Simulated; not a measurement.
# Tl2HgSnSe4, r2SCAN: a self-consistent calculation at fixed positions

Program: an electronic-structure code (development build), plane waves with its own PAW datasets. The cell is a known structure type with other elements put in, at an estimated volume. It was generated, and needn't be a real material.

## Input

Lengths are in Å, energies in eV and positions fractional. Keys for the starting density, mixing and convergence are left out.

```yaml
crystal:
  lattice:
    - [-3.991289, 3.991289, 3.401889]
    - [3.991289, -3.991289, 3.401889]
    - [3.991289, 3.991289, -3.401889]
  atoms:
    - { symbol: Tl, position: [0.5, 0.0, 0.5] }
    - { symbol: Tl, position: [0.0, 0.5, 0.5] }
    - { symbol: Hg, position: [0.5, 0.5, 0.0] }
    - { symbol: Sn, position: [0.0, 0.0, 0.0] }
    - { symbol: Se, position: [0.42321, 0.42321, 0.36514] }
    - { symbol: Se, position: [0.57679, 0.94193, 0.0] }
    - { symbol: Se, position: [0.05807, 0.05807, 0.63486] }
    - { symbol: Se, position: [0.94193, 0.57679, 0.0] }
kpoints:
  mp_grid: { grid: [4, 4, 3], shift: [0.0, 0.0, 0.5] }
magnetization:
  spin_polarized: false
scf:
  occupations: { method: cold, width: 0.0812 }
  lower_state_search: "off"
hamiltonian:
  pseudopotentials: { kind: paw }
  xc: r2scan
basis:
  ecutwfc: 500
```

## Result

- Free energy: -64699.4432 eV per cell, -8087.4304 eV per atom (its zero depends on the PAW datasets)
- Energy extrapolated to zero smearing: -64699.4432 eV per cell
- Valence electrons: 124
- k-points at the start of the run: 17
- Spin: not polarised

Electrons near each atom are the smooth valence density's integral over a sphere (radii in Å: Tl 1.40, Hg 1.40, Sn 1.40, Se 1.40). The spheres may overlap, only waves up to 11 Å⁻¹ are summed, and the values aren't ionic charges.

| Atom | Electrons |
|---|---|
| Tl 1 | 11.16 |
| Tl 2 | 11.16 |
| Hg 3 | 18.55 |
| Sn 4 | 12.15 |
| Se 5 | 14.97 |
| Se 6 | 14.97 |
| Se 7 | 14.97 |
| Se 8 | 14.97 |

Long-wave Fourier components of the smooth valence density, as its integral over the cell times exp(-iG·r), in electrons:

| h k l | d, Å | Re | Im |
|---|---|---|---|
| 0 0 1 | 5.644 | 17.2 | 0.00 |
| 1 -1 0 | 5.644 | 17.2 | 0.00 |
| 0 1 0 | 5.178 | -4.30 | 0.00 |
| 0 1 -1 | 5.178 | -4.30 | 0.00 |
| 1 0 0 | 5.178 | -4.30 | 0.00 |
| 1 0 -1 | 5.178 | -4.30 | 0.00 |
| 1 -1 -1 | 3.991 | 9.04 | 0.00 |
| 1 -1 1 | 3.991 | 9.04 | 0.00 |
| 1 1 -1 | 3.402 | -8.60 | 0.00 |
| 0 1 1 | 3.161 | -5.32 | 30.8 |
| 0 1 -2 | 3.161 | -5.32 | 30.8 |
| 1 0 -2 | 3.161 | -5.32 | 30.8 |
| 1 -2 0 | 3.161 | -5.32 | 30.8 |
| 1 -2 1 | 3.161 | -5.32 | 30.8 |

This state isn't known to be the ground state.
